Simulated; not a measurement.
# Zn4P2, a composed functional: a self-consistent calculation at fixed positions

Program: an electronic-structure code (development build), plane waves with its own PAW datasets. The cell is a known structure type with other elements put in, then strained and with its atoms displaced. It was generated, and needn't be a real material.

## Input

Lengths are in Å, energies in eV and positions fractional. Keys for the starting density, mixing and convergence are left out.

```yaml
crystal:
  lattice:
    - [1.583359, 2.701862, 0.002591]
    - [-1.588811, 2.70501, 0.010591]
    - [-0.026882, -1.774989, 11.26477]
  atoms:
    - { symbol: Zn, position: [0.29301, 0.273267, 0.874259] }
    - { symbol: Zn, position: [0.698318, 0.711774, 0.127766] }
    - { symbol: Zn, position: [0.126112, 0.116252, 0.37182] }
    - { symbol: Zn, position: [0.865328, 0.876622, 0.630324] }
    - { symbol: P, position: [0.43764, 0.417097, 0.252794] }
    - { symbol: P, position: [0.574356, 0.57303, 0.750538] }
kpoints:
  mp_grid: { grid: [4, 4, 1], shift: [0, 0, 0] }
magnetization:
  spin_polarized: false
scf:
  occupations: { method: fermi_dirac, width: 0.0557 }
hamiltonian:
  pseudopotentials: { kind: paw }
  xc: { preset: r2scan0, exx: 0.156 }
basis:
  ecutwfc: 500
```

## Result

The hybrid ran on the mesh above. Its free energy and density were then corrected to a 7×7×2 mesh, by adding the change that an r2SCAN run showed between the two meshes.

- Free energy: -14812.8121 eV per cell, -2468.8020 eV per atom (its zero depends on the PAW datasets)
- Valence electrons: 58
- k-points at the start of the run: 10
- Spin: not polarised

Electrons near each atom are the smooth valence density's integral over a sphere (radii in Å: Zn 1.40, P 1.39). The spheres may overlap, only waves up to 11 Å⁻¹ are summed, and the values aren't ionic charges.

| Atom | Electrons |
|---|---|
| Zn 1 | 11.55 |
| Zn 2 | 11.53 |
| Zn 3 | 11.62 |
| Zn 4 | 11.60 |
| P 5 | 5.11 |
| P 6 | 5.09 |

Long-wave Fourier components of the smooth valence density, as its integral over the cell times exp(-iG·r), in electrons:

| h k l | d, Å | Re | Im |
|---|---|---|---|
| 0 0 1 | 11.269 | 0.19 | 0.00 |
| 0 0 2 | 5.635 | -9.15 | 0.18 |
| 0 0 3 | 3.756 | 0.69 | -0.03 |
| 0 0 4 | 2.817 | -29.1 | 0.71 |
| 0 1 0 | 2.731 | 6.12 | 0.04 |
| 1 0 0 | 2.724 | 3.58 | 0.27 |
| 0 1 -1 | 2.700 | -12.0 | -0.66 |
| 1 0 -1 | 2.699 | -11.9 | -0.48 |
| 1 1 -1 | 2.694 | 4.88 | 0.29 |
| 1 1 0 | 2.671 | -12.2 | -1.05 |
| 0 1 1 | 2.610 | -7.81 | 0.10 |
| 1 0 1 | 2.599 | -9.07 | -0.11 |
| 1 1 -2 | 2.571 | -9.22 | -0.32 |
| 1 0 -2 | 2.536 | -24.1 | -1.10 |

This state isn't known to be the ground state.
